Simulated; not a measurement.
# Mo2Co6, r2SCANh: a self-consistent calculation at fixed positions

Program: an electronic-structure code (development build), plane waves with its own PAW datasets. The cell matches entry 2310283 of the Crystallography Open Database, at 1.023 times its volume per atom.

## Input

Lengths are in Å, energies in eV and positions fractional. Keys for the starting density, mixing and convergence are left out.

```yaml
crystal:
  lattice:
    - [5.16285, 0.0, 0.0]
    - [-2.581425, 4.471162, 0.0]
    - [0.0, 0.0, 4.143277]
  atoms:
    - { symbol: Mo, position: [0.3333, 0.6667, 0.25] }
    - { symbol: Mo, position: [0.6666, 0.3333, 0.75] }
    - { symbol: Co, position: [0.8373, 0.6746, 0.25] }
    - { symbol: Co, position: [0.1627, 0.8373, 0.75] }
    - { symbol: Co, position: [0.3254, 0.1627, 0.25] }
    - { symbol: Co, position: [0.1627, 0.3254, 0.75] }
    - { symbol: Co, position: [0.8373, 0.1627, 0.25] }
    - { symbol: Co, position: [0.6746, 0.8373, 0.75] }
kpoints:
  mp_grid: { grid: [2, 2, 3], shift: [0, 0, 0] }
magnetization:
  spin_polarized: false
scf:
  occupations: { method: fermi_dirac }
hamiltonian:
  pseudopotentials: { kind: paw }
  xc: r2scanh
basis:
  ecutwfc: 500
```

## Result

The hybrid ran on the mesh above. Its free energy and density were then corrected to a 4×4×4 mesh, by adding the change that an r2SCAN run showed between the two meshes.

- Free energy: -40712.1994 eV per cell, -5089.0249 eV per atom (its zero depends on the PAW datasets)
- Valence electrons: 130
- k-points at the start of the run: 6
- Spin: not polarised

Electrons near each atom are the smooth valence density's integral over a sphere (radii in Å: Mo 1.40, Co 1.39). The spheres may overlap, only waves up to 11 Å⁻¹ are summed, and the values aren't ionic charges.

| Atom | Electrons |
|---|---|
| Mo 1 | 12.83 |
| Mo 2 | 12.83 |
| Co 3 | 17.12 |
| Co 4 | 17.12 |
| Co 5 | 17.12 |
| Co 6 | 17.12 |
| Co 7 | 17.12 |
| Co 8 | 17.12 |

Long-wave Fourier components of the smooth valence density, as its integral over the cell times exp(-iG·r), in electrons:

| h k l | d, Å | Re | Im |
|---|---|---|---|
| 0 1 0 | 4.471 | 6.82 | 0.00 |
| 1 0 0 | 4.471 | 6.81 | 0.00 |
| 1 -1 0 | 4.471 | 6.81 | 0.00 |
| 0 1 1 | 3.039 | -7.38 | 0.00 |
| 0 1 -1 | 3.039 | 7.38 | 0.00 |
| 1 0 1 | 3.039 | 7.39 | 0.00 |
| 1 0 -1 | 3.039 | -7.39 | 0.00 |
| 1 -1 1 | 3.039 | -7.39 | 0.00 |
| 1 -1 -1 | 3.039 | 7.39 | 0.00 |
| 1 1 0 | 2.581 | -10.3 | 0.00 |
| 1 -2 0 | 2.581 | -10.3 | 0.00 |
| 2 -1 0 | 2.581 | -10.3 | 0.01 |
| 0 2 0 | 2.236 | -36.4 | 0.00 |
| 2 0 0 | 2.236 | -36.4 | 0.00 |

This state isn't known to be the ground state.
